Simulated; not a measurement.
# Rb3Au3Sb2, PBE: a self-consistent calculation at fixed positions

Program: an electronic-structure code (development build), plane waves with its own PAW datasets. The cell is strained, with displaced atoms. It was generated, and needn't be a real material.

## Input

Lengths are in Å, energies in eV and positions fractional. Keys for the starting density, mixing and convergence are left out.

```yaml
crystal:
  lattice:
    - [3.188492, 5.568429, 0.013181]
    - [-3.256088, 5.607456, -0.012059]
    - [-3.205233, 1.882884, 7.254769]
  atoms:
    - { symbol: Rb, position: [0.492714, 0.995556, 0.483785] }
    - { symbol: Rb, position: [0.082234, 0.847623, 0.24294] }
    - { symbol: Rb, position: [0.940562, 0.121445, 0.768491] }
    - { symbol: Au, position: [0.486766, 0.484324, 0.015175] }
    - { symbol: Au, position: [0.973941, 0.520107, 0.984971] }
    - { symbol: Au, position: [0.516346, 0.971173, 0.017357] }
    - { symbol: Sb, position: [0.273918, 0.497149, 0.76387] }
    - { symbol: Sb, position: [0.762671, 0.512401, 0.241729] }
kpoints:
  mp_grid: { grid: [4, 4, 3], shift: [0.0, 0.5, 0.0] }
magnetization:
  spin_polarized: false
scf:
  occupations: { method: gaussian, width: 0.1561 }
  lower_state_search: "off"
hamiltonian:
  pseudopotentials: { kind: paw }
  xc: pbe
basis:
  ecutwfc: 420
```

## Result

- Free energy: -62221.5698 eV per cell, -7777.6962 eV per atom (its zero depends on the PAW datasets)
- Energy extrapolated to zero smearing: -62221.5698 eV per cell
- Valence electrons: 114
- k-points at the start of the run: 24
- Spin: not polarised

Electrons near each atom are the smooth valence density's integral over a sphere (radii in Å: Rb 1.40, Au 1.40, Sb 1.40). The spheres may overlap, only waves up to 11 Å⁻¹ are summed, and the values aren't ionic charges.

| Atom | Electrons |
|---|---|
| Rb 1 | 7.44 |
| Rb 2 | 7.48 |
| Rb 3 | 7.48 |
| Au 4 | 17.97 |
| Au 5 | 17.96 |
| Au 6 | 17.97 |
| Sb 7 | 13.37 |
| Sb 8 | 13.47 |

Long-wave Fourier components of the smooth valence density, as its integral over the cell times exp(-iG·r), in electrons:

| h k l | d, Å | Re | Im |
|---|---|---|---|
| 0 0 1 | 7.267 | 47.6 | -2.75 |
| 0 1 1 | 5.426 | -12.6 | 1.45 |
| 1 1 0 | 5.412 | -11.1 | 0.92 |
| 1 0 0 | 5.391 | -11.8 | 1.88 |
| 0 1 0 | 5.003 | -25.4 | 5.02 |
| 1 1 1 | 4.973 | -27.2 | 4.76 |
| 1 0 -1 | 4.935 | -26.8 | -0.08 |
| 1 0 1 | 3.903 | 8.40 | 5.17 |
| 1 1 -1 | 3.901 | 8.68 | -1.05 |
| 0 1 2 | 3.897 | 6.85 | -0.39 |
| 0 0 2 | 3.634 | 14.3 | -0.49 |
| 0 1 -1 | 3.454 | -26.8 | 3.60 |
| 1 1 2 | 3.438 | -27.6 | -1.74 |
| 1 0 -2 | 3.418 | -26.9 | -4.45 |

This state isn't known to be the ground state.
